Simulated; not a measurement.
# P2Si2Nb2, r2SCAN: a self-consistent calculation at fixed positions

Program: an electronic-structure code (development build), plane waves with its own PAW datasets. The cell is a known structure type with other elements put in, then strained and with its atoms displaced. It was generated, and needn't be a real material.

## Input

Lengths are in Å, energies in eV and positions fractional. Keys for the starting density, mixing and convergence are left out.

```yaml
crystal:
  lattice:
    - [3.44333, -0.003477, 0.049568]
    - [-0.003477, 3.401994, 0.066103]
    - [0.112165, 0.149582, 7.527577]
  atoms:
    - { symbol: P, position: [0.198101, 0.258548, 0.609216] }
    - { symbol: P, position: [0.782998, 0.770661, 0.392731] }
    - { symbol: Si, position: [0.748846, 0.276821, 0.994516] }
    - { symbol: Si, position: [0.226531, 0.744205, 0.997156] }
    - { symbol: Nb, position: [0.203465, 0.276278, 0.232564] }
    - { symbol: Nb, position: [0.781429, 0.757474, 0.760241] }
kpoints:
  mp_grid: { grid: [5, 5, 3], shift: [0.5, 0.0, 0.5] }
magnetization:
  spin_polarized: false
scf:
  occupations: { method: fermi_dirac, width: 0.0324 }
  lower_state_search: "off"
hamiltonian:
  pseudopotentials: { kind: paw }
  xc: r2scan
basis:
  ecutwfc: 500
```

## Result

- Free energy: -11925.5399 eV per cell, -1987.5900 eV per atom (its zero depends on the PAW datasets)
- Energy extrapolated to zero smearing: -11925.5380 eV per cell
- Valence electrons: 44
- k-points at the start of the run: 38
- Spin: not polarised

Electrons near each atom are the smooth valence density's integral over a sphere (radii in Å: P 1.39, Si 1.40, Nb 1.40). The spheres may overlap, only waves up to 11 Å⁻¹ are summed, and the values aren't ionic charges.

| Atom | Electrons |
|---|---|
| P 1 | 4.63 |
| P 2 | 4.60 |
| Si 3 | 4.34 |
| Si 4 | 4.36 |
| Nb 5 | 11.78 |
| Nb 6 | 11.84 |

Long-wave Fourier components of the smooth valence density, as its integral over the cell times exp(-iG·r), in electrons:

| h k l | d, Å | Re | Im |
|---|---|---|---|
| 0 0 1 | 7.521 | 2.01 | 0.26 |
| 0 0 2 | 3.760 | -11.9 | -0.58 |
| 1 0 0 | 3.442 | 5.33 | 0.28 |
| 0 1 0 | 3.400 | -1.10 | 0.12 |
| 1 0 1 | 3.165 | -11.8 | -0.85 |
| 0 1 1 | 3.145 | -12.3 | 0.98 |
| 1 0 -1 | 3.096 | 11.1 | 0.15 |
| 0 1 -1 | 3.053 | 10.9 | -1.54 |
| 1 0 2 | 2.577 | -6.78 | -0.53 |
| 0 1 2 | 2.573 | -3.80 | 0.32 |
| 0 0 3 | 2.507 | -0.73 | -0.14 |
| 1 0 -2 | 2.503 | 1.48 | 0.14 |
| 0 1 -2 | 2.474 | 4.34 | -0.54 |
| 1 -1 0 | 2.422 | 10.5 | 1.64 |

This state isn't known to be the ground state.
